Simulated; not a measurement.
# Cu3PSe4, r2SCAN: a self-consistent calculation at fixed positions

Program: an electronic-structure code (development build), plane waves with its own PAW datasets. The cell is a known structure type with other elements put in, then strained and with its atoms displaced. It was generated, and needn't be a real material.

## Input

Lengths are in Å, energies in eV and positions fractional. Keys for the starting density, mixing and convergence are left out.

```yaml
crystal:
  lattice:
    - [-0.019221, 5.445552, 0.029521]
    - [5.476798, -0.019221, -0.027069]
    - [2.755758, 2.683754, -5.442236]
  atoms:
    - { symbol: Cu, position: [0.44711, 0.482911, 0.05075] }
    - { symbol: P, position: [0.966739, 0.962358, 0.039329] }
    - { symbol: Se, position: [0.613536, 0.59868, 0.263103] }
    - { symbol: Se, position: [0.406159, 0.865251, 0.725012] }
    - { symbol: Se, position: [0.10497, 0.126227, 0.27084] }
    - { symbol: Se, position: [0.86136, 0.373455, 0.755834] }
    - { symbol: Cu, position: [0.751175, 0.280833, 0.478318] }
    - { symbol: Cu, position: [0.259481, 0.738697, 0.504881] }
kpoints:
  mp_grid: { grid: [4, 4, 4], shift: [0.5, 0.5, 0.0] }
magnetization:
  spin_polarized: true
  magnetic_field: -89.78
scf:
  occupations: { method: gaussian, width: 0.1631 }
hamiltonian:
  pseudopotentials: { kind: paw }
  xc: r2scan
basis:
  ecutwfc: 500
```

## Result

- Free energy: -42565.7246 eV per cell, -5320.7156 eV per atom (its zero depends on the PAW datasets)
- Energy extrapolated to zero smearing: -42565.7068 eV per cell
- Valence electrons: 126
- k-points at the start of the run: 32
- Spin: collinear, with every site's spin moment under 0.01 μB

Electrons near each atom are the smooth valence density's integral over a sphere (radii in Å: Cu 1.40, P 1.39, Se 1.40). The spheres may overlap, only waves up to 11 Å⁻¹ are summed, and the values aren't ionic charges.

| Atom | Electrons |
|---|---|
| Cu 1 | 18.90 |
| P 2 | 4.37 |
| Se 3 | 15.55 |
| Se 4 | 15.14 |
| Se 5 | 15.30 |
| Se 6 | 15.07 |
| Cu 7 | 19.09 |
| Cu 8 | 18.83 |

Long-wave Fourier components of the smooth valence density, as the integral over the cell of the density times exp(-iG·r), in electrons:

| h k l | d, Å | Re | Im |
|---|---|---|---|
| 0 0 1 | 5.443 | -19.3 | -8.02 |
| 0 1 1 | 4.912 | -15.9 | 3.13 |
| 1 0 0 | 4.891 | -15.9 | -1.47 |
| 0 1 0 | 4.873 | -20.2 | -2.11 |
| 1 0 1 | 4.849 | -10.8 | -1.18 |
| 1 -1 0 | 3.875 | -13.3 | 5.33 |
| 1 1 1 | 3.848 | -13.6 | 3.03 |
| 1 -1 -1 | 3.179 | 44.8 | 51.0 |
| 1 1 0 | 3.143 | 48.0 | -39.9 |
| 1 1 2 | 3.141 | 44.6 | 41.7 |
| 1 -1 1 | 3.135 | 42.6 | -44.0 |
| 0 1 2 | 3.039 | -3.87 | 6.03 |
| 1 0 -1 | 3.035 | -8.81 | -4.19 |
| 0 1 -1 | 3.011 | -5.67 | -7.84 |

This state isn't known to be the ground state.
